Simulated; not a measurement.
# Th2Sb4, a composed functional +U: a self-consistent calculation at fixed positions

Program: an electronic-structure code (development build), plane waves with its own PAW datasets. The cell is a known structure type with other elements put in, at an estimated volume. It was generated, and needn't be a real material.

## Input

Lengths are in Å, energies in eV and positions fractional. Keys for the starting density, mixing and convergence are left out.

```yaml
crystal:
  lattice:
    - [4.428854, 0.0, 0.0]
    - [2.214427, -8.708198, 0.0]
    - [0.0, 0.0, -4.38753]
  atoms:
    - { symbol: Th, position: [0.106, 0.788, 0.75] }
    - { symbol: Th, position: [0.894, 0.212, 0.25] }
    - { symbol: Sb, position: [0.75, 0.5, 0.75] }
    - { symbol: Sb, position: [0.25, 0.5, 0.25] }
    - { symbol: Sb, position: [0.441, 0.118, 0.75] }
    - { symbol: Sb, position: [0.559, 0.882, 0.25] }
kpoints:
  mp_grid: { grid: [4, 2, 4], shift: [0.5, 0.5, 0.5] }
magnetization:
  spin_polarized: false
scf:
  occupations: { method: fermi_dirac }
  lower_state_search: "off"
hamiltonian:
  pseudopotentials: { kind: paw }
  xc: { exchange: r2scan, correlation: pbesol }
  hubbard:
    projectors: all-electron-ortho-atomic
    sites: [{ species: Th, l: f, u_eff: 4.63 }]
basis:
  ecutwfc: 500
```

## Result

- Free energy: -52556.7285 eV per cell, -8759.4547 eV per atom (its zero depends on the PAW datasets)
- Energy extrapolated to zero smearing: -52556.6736 eV per cell
- Valence electrons: 84
- k-points at the start of the run: 8
- Spin: not polarised

Electrons near each atom are the smooth valence density's integral over a sphere (radii in Å: Th 1.40, Sb 1.40). The spheres may overlap, only waves up to 11 Å⁻¹ are summed, and the values aren't ionic charges.

| Atom | Electrons |
|---|---|
| Th 1 | 8.44 |
| Th 2 | 8.44 |
| Sb 3 | 13.19 |
| Sb 4 | 13.19 |
| Sb 5 | 13.30 |
| Sb 6 | 13.30 |

Eigenvalues of the Hubbard occupation matrices (for one spin):

- Th 1 5f: 0.01 0.01 0.02 0.02 0.03 0.03 0.04
- Th 2 5f: 0.01 0.01 0.02 0.02 0.03 0.03 0.04

Long-wave Fourier components of the smooth valence density, as the integral over the cell of the density times exp(-iG·r), in electrons:

| h k l | d, Å | Re | Im |
|---|---|---|---|
| 0 1 0 | 8.708 | -2.49 | 0.00 |
| 0 2 0 | 4.354 | 12.9 | 0.00 |
| 1 0 0 | 4.292 | -11.0 | 0.00 |
| 1 1 0 | 4.292 | -11.0 | 0.00 |
| 0 1 1 | 3.918 | 3.29 | 0.00 |
| 0 1 -1 | 3.918 | -3.29 | 0.00 |
| 1 2 0 | 3.521 | -13.0 | 0.00 |
| 1 -1 0 | 3.521 | -13.0 | 0.00 |
| 0 2 1 | 3.091 | 14.7 | 0.00 |
| 0 2 -1 | 3.091 | -14.7 | 0.00 |
| 1 0 1 | 3.068 | -6.88 | 0.00 |
| 1 0 -1 | 3.068 | 6.88 | 0.00 |
| 1 1 1 | 3.068 | 6.88 | 0.00 |
| 1 1 -1 | 3.068 | -6.88 | 0.00 |

This state isn't known to be the ground state.
